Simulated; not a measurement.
# Rb2Gd2S4, PBE: a self-consistent calculation at fixed positions

Program: an electronic-structure code (development build), plane waves with its own PAW datasets. The cell is a known structure type with other elements put in, then strained and with its atoms displaced. It was generated, and needn't be a real material.

## Input

Lengths are in Å, energies in eV and positions fractional. Keys for the starting density, mixing and convergence are left out.

```yaml
crystal:
  lattice:
    - [2.11134, 3.593294, -0.015711]
    - [-1.955845, 3.503519, -0.073372]
    - [0.224401, -0.200162, 16.091503]
  atoms:
    - { symbol: Rb, position: [0.307662, 0.340809, 0.242903] }
    - { symbol: Rb, position: [0.658351, 0.691928, 0.745276] }
    - { symbol: Gd, position: [0.051747, 0.950695, 0.996795] }
    - { symbol: Gd, position: [0.952553, 0.015483, 0.496643] }
    - { symbol: S, position: [0.321013, 0.305365, 0.592856] }
    - { symbol: S, position: [0.677949, 0.62794, 0.109535] }
    - { symbol: S, position: [0.307742, 0.360869, 0.894501] }
    - { symbol: S, position: [0.649082, 0.675831, 0.393355] }
kpoints:
  mp_grid: { grid: [5, 5, 2], shift: [0.5, 0.0, 0.5] }
magnetization:
  spin_polarized: false
scf:
  occupations: { method: fermi_dirac }
  lower_state_search: "off"
hamiltonian:
  pseudopotentials: { kind: paw }
  xc: pbe
basis:
  ecutwfc: 420
```

## Result

- Free energy: -28806.6011 eV per cell, -3600.8251 eV per atom (its zero depends on the PAW datasets)
- Energy extrapolated to zero smearing: -28805.7476 eV per cell
- Valence electrons: 78
- k-points at the start of the run: 25
- Spin: not polarised

Electrons near each atom are the smooth valence density's integral over a sphere (radii in Å: Rb 1.40, Gd 1.40, S 1.32). The spheres may overlap, only waves up to 11 Å⁻¹ are summed, and the values aren't ionic charges.

| Atom | Electrons |
|---|---|
| Rb 1 | 7.49 |
| Rb 2 | 7.47 |
| Gd 3 | 15.74 |
| Gd 4 | 15.74 |
| S 5 | 5.33 |
| S 6 | 5.27 |
| S 7 | 5.33 |
| S 8 | 5.28 |

Long-wave Fourier components of the smooth valence density, as its integral over the cell times exp(-iG·r), in electrons:

| h k l | d, Å | Re | Im |
|---|---|---|---|
| 0 0 1 | 16.083 | -0.21 | -0.57 |
| 0 0 2 | 8.041 | 22.8 | 0.41 |
| 0 0 3 | 5.361 | -1.66 | 0.49 |
| 0 0 4 | 4.021 | 23.1 | 3.02 |
| 1 0 0 | 3.595 | 11.8 | -1.30 |
| 1 1 0 | 3.545 | 10.6 | 1.33 |
| 1 0 1 | 3.518 | -0.78 | -7.66 |
| 1 0 -1 | 3.499 | 2.05 | -6.99 |
| 1 1 -1 | 3.481 | 0.15 | -1.40 |
| 0 1 0 | 3.459 | 11.1 | 2.56 |
| 1 1 1 | 3.443 | 2.25 | -2.60 |
| 0 1 -1 | 3.408 | 0.26 | 3.17 |
| 0 1 1 | 3.356 | -4.10 | 5.71 |
| 1 0 2 | 3.297 | 24.7 | 0.37 |

This state isn't known to be the ground state.
